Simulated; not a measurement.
# Mg4Ge2F8, r2SCAN: a self-consistent calculation at fixed positions

Program: an electronic-structure code (development build), plane waves with its own PAW datasets. The cell is a known structure type with other elements put in, at an estimated volume. It was generated, and needn't be a real material.

## Input

Lengths are in Å, energies in eV and positions fractional. Keys for the starting density, mixing and convergence are left out.

```yaml
crystal:
  lattice:
    - [0.0, 4.250879, 4.250879]
    - [4.250879, 0.0, 4.250879]
    - [4.250879, 4.250879, 0.0]
  atoms:
    - { symbol: Mg, position: [0.0, 0.0, 0.0] }
    - { symbol: Mg, position: [0.5, 0.0, 0.0] }
    - { symbol: Mg, position: [0.0, 0.0, 0.5] }
    - { symbol: Mg, position: [0.0, 0.5, 0.0] }
    - { symbol: Ge, position: [0.625, 0.625, 0.625] }
    - { symbol: Ge, position: [0.375, 0.375, 0.375] }
    - { symbol: F, position: [0.7498, 0.7498, 0.2506] }
    - { symbol: F, position: [0.2502, 0.7494, 0.2502] }
    - { symbol: F, position: [0.7498, 0.7498, 0.7498] }
    - { symbol: F, position: [0.7494, 0.2502, 0.2502] }
    - { symbol: F, position: [0.7498, 0.2506, 0.7498] }
    - { symbol: F, position: [0.2502, 0.2502, 0.7494] }
    - { symbol: F, position: [0.2506, 0.7498, 0.7498] }
    - { symbol: F, position: [0.2502, 0.2502, 0.2502] }
kpoints:
  mp_grid: { grid: [4, 4, 4], shift: [0.0, 0.0, 0.0] }
magnetization:
  spin_polarized: false
scf:
  occupations: { method: fermi_dirac, width: 0.0209 }
  lower_state_search: "off"
hamiltonian:
  pseudopotentials: { kind: paw }
  xc: r2scan
basis:
  ecutwfc: 500
```

## Result

- Free energy: -22785.3280 eV per cell, -1627.5234 eV per atom (its zero depends on the PAW datasets)
- Energy extrapolated to zero smearing: -22785.3186 eV per cell
- Valence electrons: 124
- k-points at the start of the run: 8
- Spin: not polarised

Electrons near each atom are the smooth valence density's integral over a sphere (radii in Å: Mg 1.40, Ge 1.40, F 0.96). The spheres may overlap, only waves up to 11 Å⁻¹ are summed, and the values aren't ionic charges.

| Atom | Electrons |
|---|---|
| Mg 1 | 9.35 |
| Mg 2 | 9.35 |
| Mg 3 | 9.35 |
| Mg 4 | 9.35 |
| Ge 5 | 14.25 |
| Ge 6 | 14.25 |
| F 7 | 6.83 |
| F 8 | 6.83 |
| F 9 | 6.83 |
| F 10 | 6.83 |
| F 11 | 6.83 |
| F 12 | 6.83 |
| F 13 | 6.83 |
| F 14 | 6.83 |

Long-wave Fourier components of the smooth valence density, as its integral over the cell times exp(-iG·r), in electrons:

| h k l | d, Å | Re | Im |
|---|---|---|---|
| 0 0 1 | 4.909 | 0.03 | 0.00 |
| 0 1 0 | 4.909 | 0.03 | 0.00 |
| 1 0 0 | 4.909 | 0.03 | 0.00 |
| 1 1 1 | 4.909 | -0.03 | 0.00 |
| 0 1 -1 | 3.006 | 19.5 | 0.00 |
| 1 0 -1 | 3.006 | 19.5 | 0.00 |
| 1 1 2 | 3.006 | -19.5 | 0.00 |
| 1 2 1 | 3.006 | -19.5 | 0.00 |
| 1 -1 0 | 3.006 | 19.5 | 0.00 |
| 2 1 1 | 3.006 | -19.5 | 0.00 |
| 0 1 2 | 2.563 | 25.4 | 0.00 |
| 0 2 1 | 2.563 | 25.4 | 0.00 |
| 1 0 2 | 2.563 | 25.4 | 0.00 |
| 1 1 -1 | 2.563 | -25.4 | 0.00 |

This state isn't known to be the ground state.
